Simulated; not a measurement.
# Ti4C2S2, PBE +U with spin-orbit coupling: a self-consistent calculation at fixed positions

Program: an electronic-structure code (development build), plane waves with its own PAW datasets. The cell matches entry 9008971 of the Crystallography Open Database, at 0.995 times its volume per atom.

## Input

Lengths are in Å, energies in eV and positions fractional. Keys for the starting density, mixing and convergence are left out.

```yaml
crystal:
  lattice:
    - [1.602508, 2.775623, 0.0]
    - [-1.602508, 2.775623, 0.0]
    - [0.0, 0.0, 11.182609]
  atoms:
    - { symbol: Ti, position: [0.33333, 0.33334, 0.099], spin: 1, spin_axis: [0.0, 0.0, 1.0] }
    - { symbol: Ti, position: [0.66666, 0.66667, 0.599], spin: 1, spin_axis: [0.0, 0.0, 1.0] }
    - { symbol: Ti, position: [0.33333, 0.33334, 0.401], spin: 1, spin_axis: [0.0, 0.0, 1.0] }
    - { symbol: Ti, position: [0.66667, 0.66667, 0.901], spin: 1, spin_axis: [0.0, 0.0, 1.0] }
    - { symbol: C, position: [0.0, 0.0, 0.0] }
    - { symbol: C, position: [0.0, 0.0, 0.5] }
    - { symbol: S, position: [0.66667, 0.66666, 0.25] }
    - { symbol: S, position: [0.33334, 0.33333, 0.75] }
kpoints:
  mp_grid: { grid: [6, 6, 2], shift: [0.0, 0.0, 0.5] }
magnetization:
  noncollinear: true
  spin_orbit: true
scf:
  occupations: { method: cold, width: 0.0172 }
hamiltonian:
  pseudopotentials: { kind: paw_fr }
  xc: pbe
  hubbard:
    projectors: all-electron-ortho-atomic
    sites: [{ species: Ti, l: d, u_eff: 2.43 }]
basis:
  ecutwfc: 420
```

## Result

- Free energy: -12305.2442 eV per cell, -1538.1555 eV per atom (its zero depends on the PAW datasets)
- Energy extrapolated to zero smearing: -12305.2443 eV per cell
- Valence electrons: 68
- k-points at the start of the run: 7
- Spin: spinor wavefunctions, with every site's spin moment under 0.01 μB

Electrons near each atom are the smooth valence density's integral over a sphere (radii in Å: Ti 1.40, C 1.06, S 1.32). The spheres may overlap, only waves up to 11 Å⁻¹ are summed, and the values aren't ionic charges.

| Atom | Electrons |
|---|---|
| Ti 1 | 11.31 |
| Ti 2 | 11.31 |
| Ti 3 | 11.31 |
| Ti 4 | 11.31 |
| C 5 | 3.97 |
| C 6 | 3.97 |
| S 7 | 5.65 |
| S 8 | 5.65 |

Eigenvalues of the Hubbard occupation matrices (spin and orbital together):

- Ti 1 3d: 0.25 0.25 0.28 0.28 0.29 0.29 0.30 0.30 0.30 0.30
- Ti 2 3d: 0.25 0.25 0.28 0.28 0.29 0.29 0.30 0.30 0.30 0.30
- Ti 3 3d: 0.25 0.25 0.28 0.28 0.29 0.29 0.30 0.30 0.30 0.30
- Ti 4 3d: 0.25 0.25 0.28 0.28 0.29 0.29 0.30 0.30 0.30 0.30

Long-wave Fourier components of the smooth valence density, as its integral over the cell times exp(-iG·r), in electrons:

| h k l | d, Å | Re | Im |
|---|---|---|---|
| 0 0 2 | 5.591 | 10.6 | 0.00 |
| 0 0 4 | 2.796 | -12.4 | 0.00 |
| 1 0 0 | 2.776 | -11.4 | 0.00 |
| 0 1 0 | 2.776 | -11.4 | 0.00 |
| 1 1 0 | 2.776 | -11.4 | 0.00 |
| 1 0 1 | 2.694 | -9.64 | 0.00 |
| 1 0 -1 | 2.694 | 9.64 | 0.00 |
| 0 1 1 | 2.694 | -9.64 | 0.00 |
| 0 1 -1 | 2.694 | 9.64 | 0.00 |
| 1 1 1 | 2.694 | 9.64 | 0.00 |
| 1 1 -1 | 2.694 | -9.64 | 0.00 |
| 1 0 2 | 2.486 | 1.62 | 0.00 |
| 1 0 -2 | 2.486 | 1.62 | 0.00 |
| 0 1 2 | 2.486 | 1.62 | 0.00 |

This state isn't known to be the ground state.
